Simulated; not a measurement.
# Cu2CaS2, a composed functional: a self-consistent calculation at fixed positions

Program: an electronic-structure code (development build), plane waves with its own PAW datasets. The cell is strained, with displaced atoms. It was generated, and needn't be a real material.

## Input

Lengths are in Å, energies in eV and positions fractional. Keys for the starting density, mixing and convergence are left out.

```yaml
crystal:
  lattice:
    - [2.002772, 3.465889, 0.005809]
    - [-2.006344, 3.467951, 0.007853]
    - [-0.003384, 0.01306, 6.649686]
  atoms:
    - { symbol: Cu, position: [0.331835, 0.293228, 0.36523], spin: 1.0 }
    - { symbol: Cu, position: [0.581816, 0.646817, 0.637853], spin: 1.0 }
    - { symbol: Ca, position: [0.999319, 0.929314, 0.992411] }
    - { symbol: S, position: [0.39349, 0.265711, 0.742207] }
    - { symbol: S, position: [0.64396, 0.600529, 0.27753] }
kpoints:
  mp_grid: { grid: [3, 3, 2], shift: [0, 0, 0] }
magnetization:
  spin_polarized: true
scf:
  occupations: { method: fermi_dirac, width: 0.1039 }
hamiltonian:
  pseudopotentials: { kind: paw }
  xc: { preset: r2scan0, exx: 0.097 }
basis:
  ecutwfc: 500
```

## Result

The hybrid ran on the mesh above. Its free energy and density were then corrected to a 5×5×3 mesh, by adding the change that an r2SCAN run showed between the two meshes.

- Free energy: -16899.0703 eV per cell, -3379.8141 eV per atom (its zero depends on the PAW datasets)
- Valence electrons: 60
- k-points at the start of the run: 10
- Spin: collinear, with every site's spin moment under 0.01 μB

Electrons near each atom are the smooth valence density's integral over a sphere (radii in Å: Cu 1.40, Ca 1.40, S 1.32). The spheres may overlap, only waves up to 11 Å⁻¹ are summed, and the values aren't ionic charges.

| Atom | Electrons |
|---|---|
| Cu 1 | 18.57 |
| Cu 2 | 18.72 |
| Ca 3 | 8.40 |
| S 4 | 5.59 |
| S 5 | 5.50 |

Long-wave Fourier components of the smooth valence density, as its integral over the cell times exp(-iG·r), in electrons:

| h k l | d, Å | Re | Im |
|---|---|---|---|
| 0 0 1 | 6.650 | -16.0 | 0.69 |
| 0 1 0 | 3.472 | -10.9 | -1.26 |
| 1 0 0 | 3.469 | -19.5 | -5.31 |
| 1 1 0 | 3.467 | -4.88 | -2.15 |
| 0 0 2 | 3.325 | -4.42 | 1.45 |
| 0 1 1 | 3.082 | -1.47 | 2.45 |
| 1 1 1 | 3.079 | 24.6 | 13.4 |
| 1 0 1 | 3.077 | 7.85 | -1.01 |
| 1 0 -1 | 3.074 | 30.5 | 8.13 |
| 0 1 -1 | 3.074 | 29.3 | 5.72 |
| 1 1 -1 | 3.069 | -3.05 | -2.63 |
| 0 1 2 | 2.405 | 29.3 | 6.79 |
| 1 1 2 | 2.404 | -15.8 | -7.33 |
| 1 0 2 | 2.402 | 26.4 | 5.23 |

This state isn't known to be the ground state.
